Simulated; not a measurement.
# Cl2Cd, Hartree-Fock: a self-consistent calculation at fixed positions

Program: an electronic-structure code (development build), plane waves with its own PAW datasets. The cell is a crystal's, with a point defect. It was generated, and needn't be a real material.

## Input

Lengths are in Å, energies in eV and positions fractional. Keys for the starting density, mixing and convergence are left out.

```yaml
crystal:
  lattice:
    - [3.835572, 0.042782, -0.027725]
    - [-1.880736, 3.380255, 0.020611]
    - [-1.947347, 1.124271, 5.927835]
  atoms:
    - { symbol: Cl, position: [0.006823, 0.997225, 0.999405] }
    - { symbol: Cl, position: [0.243908, 0.748104, 0.743149] }
    - { symbol: Cd, position: [0.735323, 0.231825, 0.265927] }
kpoints:
  mp_grid: { grid: [3, 3, 2], shift: [0, 0, 0] }
magnetization:
  spin_polarized: false
scf:
  occupations: { method: cold, width: 0.1138 }
hamiltonian:
  pseudopotentials: { kind: paw }
  xc: hf
basis:
  ecutwfc: 420
```

## Result

The hybrid ran on the mesh above. Its free energy and density were then corrected to a 5×5×3 mesh, by adding the change that a PBE run showed between the two meshes.

- Free energy: -10326.9394 eV per cell, -3442.3131 eV per atom (its zero depends on the PAW datasets)
- Valence electrons: 34
- k-points at the start of the run: 10
- Spin: not polarised

Electrons near each atom are the smooth valence density's integral over a sphere (radii in Å: Cl 1.28, Cd 1.40). The spheres may overlap, only waves up to 11 Å⁻¹ are summed, and the values aren't ionic charges.

| Atom | Electrons |
|---|---|
| Cl 1 | 6.22 |
| Cl 2 | 6.27 |
| Cd 3 | 18.25 |

Long-wave Fourier components of the smooth valence density, as its integral over the cell times exp(-iG·r), in electrons:

| h k l | d, Å | Re | Im |
|---|---|---|---|
| 0 0 1 | 5.911 | 3.91 | -11.2 |
| 0 1 0 | 3.337 | 5.63 | -9.96 |
| 1 0 0 | 3.307 | 2.84 | 9.86 |
| 1 -1 -1 | 3.262 | 5.09 | -10.3 |
| 0 1 1 | 3.180 | -14.0 | -0.55 |
| 1 0 -1 | 3.163 | -13.7 | -2.60 |
| 1 -1 0 | 3.086 | -13.7 | -0.21 |
| 0 0 2 | 2.956 | -13.1 | 1.84 |
| 0 1 -1 | 2.693 | 18.1 | 2.73 |
| 1 0 1 | 2.671 | 18.2 | -0.10 |
| 1 -1 -2 | 2.671 | 18.0 | 1.96 |
| 0 1 2 | 2.460 | 3.67 | 9.13 |
| 1 0 -2 | 2.457 | 5.90 | -8.74 |
| 1 -1 1 | 2.402 | 3.83 | 8.81 |

This state isn't known to be the ground state.
